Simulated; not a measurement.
# Ir5Th, PBE: a self-consistent calculation at fixed positions

Program: an electronic-structure code (development build), plane waves with its own PAW datasets. The cell is strained, with displaced atoms. It was generated, and needn't be a real material.

## Input

Lengths are in Å, energies in eV and positions fractional. Keys for the starting density, mixing and convergence are left out.

```yaml
crystal:
  lattice:
    - [5.37298, 0.037735, -0.125129]
    - [-2.65381, 4.689444, -0.020597]
    - [-0.10016, -0.076864, 4.313527]
  atoms:
    - { symbol: Ir, position: [0.501993, 0.982572, 0.498247] }
    - { symbol: Ir, position: [0.487972, 0.483803, 0.502675] }
    - { symbol: Ir, position: [0.005558, 0.493638, 0.491441] }
    - { symbol: Ir, position: [0.312844, 0.664991, 0.987692] }
    - { symbol: Ir, position: [0.643115, 0.327823, 0.991368] }
    - { symbol: Th, position: [0.980571, 0.006278, 0.99025] }
kpoints:
  mp_grid: { grid: [4, 4, 4], shift: [0.0, 0.5, 0.0] }
magnetization:
  spin_polarized: false
scf:
  occupations: { method: fermi_dirac }
  lower_state_search: "off"
hamiltonian:
  pseudopotentials: { kind: paw }
  xc: pbe
basis:
  ecutwfc: 420
```

## Result

- Free energy: -72912.5484 eV per cell, -12152.0914 eV per atom (its zero depends on the PAW datasets)
- Energy extrapolated to zero smearing: -72912.4461 eV per cell
- Valence electrons: 97
- k-points at the start of the run: 32
- Spin: not polarised

Electrons near each atom are the smooth valence density's integral over a sphere (radii in Å: Ir 1.40, Th 1.40). The spheres may overlap, only waves up to 11 Å⁻¹ are summed, and the values aren't ionic charges.

| Atom | Electrons |
|---|---|
| Ir 1 | 16.12 |
| Ir 2 | 16.15 |
| Ir 3 | 16.13 |
| Ir 4 | 16.18 |
| Ir 5 | 16.13 |
| Th 6 | 8.52 |

Long-wave Fourier components of the smooth valence density, as its integral over the cell times exp(-iG·r), in electrons:

| h k l | d, Å | Re | Im |
|---|---|---|---|
| 0 1 0 | 4.706 | -19.4 | -1.04 |
| 1 0 0 | 4.689 | -19.8 | -2.31 |
| 1 -1 0 | 4.638 | -19.6 | 1.92 |
| 0 0 1 | 4.308 | -6.21 | 1.50 |
| 1 0 -1 | 3.268 | 4.08 | 1.17 |
| 0 1 -1 | 3.234 | 4.77 | 0.04 |
| 1 -1 -1 | 3.193 | 4.23 | -2.73 |
| 0 1 1 | 3.124 | 4.11 | -0.24 |
| 1 -1 1 | 3.121 | 3.82 | -1.92 |
| 1 0 1 | 3.085 | 4.13 | -0.94 |
| 1 1 0 | 2.724 | 11.4 | 3.78 |
| 1 -2 0 | 2.694 | 11.7 | 4.42 |
| 2 -1 0 | 2.684 | 10.8 | 4.62 |
| 1 1 -1 | 2.360 | 24.4 | 0.29 |

This state isn't known to be the ground state.
